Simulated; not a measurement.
# V4F12, r2SCAN: a self-consistent calculation at fixed positions

Program: an electronic-structure code (development build), plane waves with its own PAW datasets. The cell is strained, with displaced atoms. It was generated, and needn't be a real material.

## Input

Lengths are in Å, energies in eV and positions fractional. Keys for the starting density, mixing and convergence are left out.

```yaml
crystal:
  lattice:
    - [7.672661, 4.570983, 0.091761]
    - [-2.533279, 1.573449, 4.612061]
    - [2.537255, -4.535825, -0.059167]
  atoms:
    - { symbol: V, position: [0.99792, 0.935337, 0.957157], spin: 2.0 }
    - { symbol: V, position: [0.503116, 0.007068, 0.510466], spin: 2.0 }
    - { symbol: V, position: [0.236221, 0.495137, 0.746386], spin: 2.0 }
    - { symbol: V, position: [0.742225, 0.486676, 0.231644], spin: 2.0 }
    - { symbol: F, position: [0.320981, 0.739333, 0.545654] }
    - { symbol: F, position: [0.819652, 0.747876, 0.056448] }
    - { symbol: F, position: [0.13363, 0.759979, 0.995278] }
    - { symbol: F, position: [0.63236, 0.76012, 0.504595] }
    - { symbol: F, position: [0.429696, 0.743384, 0.056274] }
    - { symbol: F, position: [0.917304, 0.749923, 0.601945] }
    - { symbol: F, position: [0.174028, 0.274633, 0.933704] }
    - { symbol: F, position: [0.685904, 0.261714, 0.454771] }
    - { symbol: F, position: [0.395018, 0.261327, 0.511065] }
    - { symbol: F, position: [0.872781, 0.263511, 0.02574] }
    - { symbol: F, position: [0.090052, 0.254213, 0.411323] }
    - { symbol: F, position: [0.569911, 0.256869, 0.917901] }
kpoints:
  mp_grid: { grid: [2, 4, 4], shift: [0.0, 0.5, 0.5] }
magnetization:
  spin_polarized: true
scf:
  occupations: { method: fermi_dirac }
hamiltonian:
  pseudopotentials: { kind: paw }
  xc: r2scan
basis:
  ecutwfc: 500
```

## Result

- Free energy: -21400.7532 eV per cell, -1337.5471 eV per atom (its zero depends on the PAW datasets)
- Energy extrapolated to zero smearing: -21400.7193 eV per cell
- Valence electrons: 136
- k-points at the start of the run: 16
- Spin: collinear
- Total spin moment of the cell: about 8.0 μB

Electrons near each atom are the smooth valence density's integral over a sphere (radii in Å: V 1.40, F 0.96). The spheres may overlap, only waves up to 11 Å⁻¹ are summed, and the values aren't ionic charges. The spin moments are the program's own, from other spheres that don't overlap.

| Atom | Electrons | Spin moment, μB |
|---|---|---|
| V 1 | 13.50 | 1.31 |
| V 2 | 12.74 | 1.46 |
| V 3 | 12.84 | 1.46 |
| V 4 | 12.58 | 1.57 |
| F 5 | 6.74 | 0.01 |
| F 6 | 6.76 | 0.04 |
| F 7 | 6.84 | 0.04 |
| F 8 | 6.76 | 0.00 |
| F 9 | 6.74 | 0.00 |
| F 10 | 6.88 | 0.02 |
| F 11 | 6.75 | 0.01 |
| F 12 | 6.74 | 0.01 |
| F 13 | 6.75 | 0.01 |
| F 14 | 6.75 | 0.00 |
| F 15 | 6.78 | 0.01 |
| F 16 | 6.81 | 0.01 |

Long-wave Fourier components of the smooth valence density, as its integral over the cell times exp(-iG·r), in electrons:

| h k l | d, Å | Re | Im |
|---|---|---|---|
| 1 0 0 | 8.542 | -0.59 | 1.05 |
| 1 -1 0 | 4.651 | -1.26 | -3.61 |
| 0 1 0 | 4.596 | -3.66 | 2.40 |
| 0 1 -1 | 4.566 | 0.55 | 2.52 |
| 0 0 1 | 4.480 | 1.11 | 4.90 |
| 1 0 -1 | 4.278 | 5.83 | -1.43 |
| 2 0 0 | 4.271 | -1.93 | -3.06 |
| 1 -1 1 | 4.236 | 1.01 | -1.71 |
| 1 1 -1 | 3.846 | 51.5 | 1.87 |
| 1 0 1 | 3.716 | 47.1 | 2.40 |
| 2 -1 0 | 3.713 | 51.2 | -0.69 |
| 1 1 0 | 3.631 | -0.67 | 5.18 |
| 2 0 -1 | 3.393 | -0.27 | -3.08 |
| 2 -1 1 | 3.317 | -0.70 | 0.88 |

This state isn't known to be the ground state.
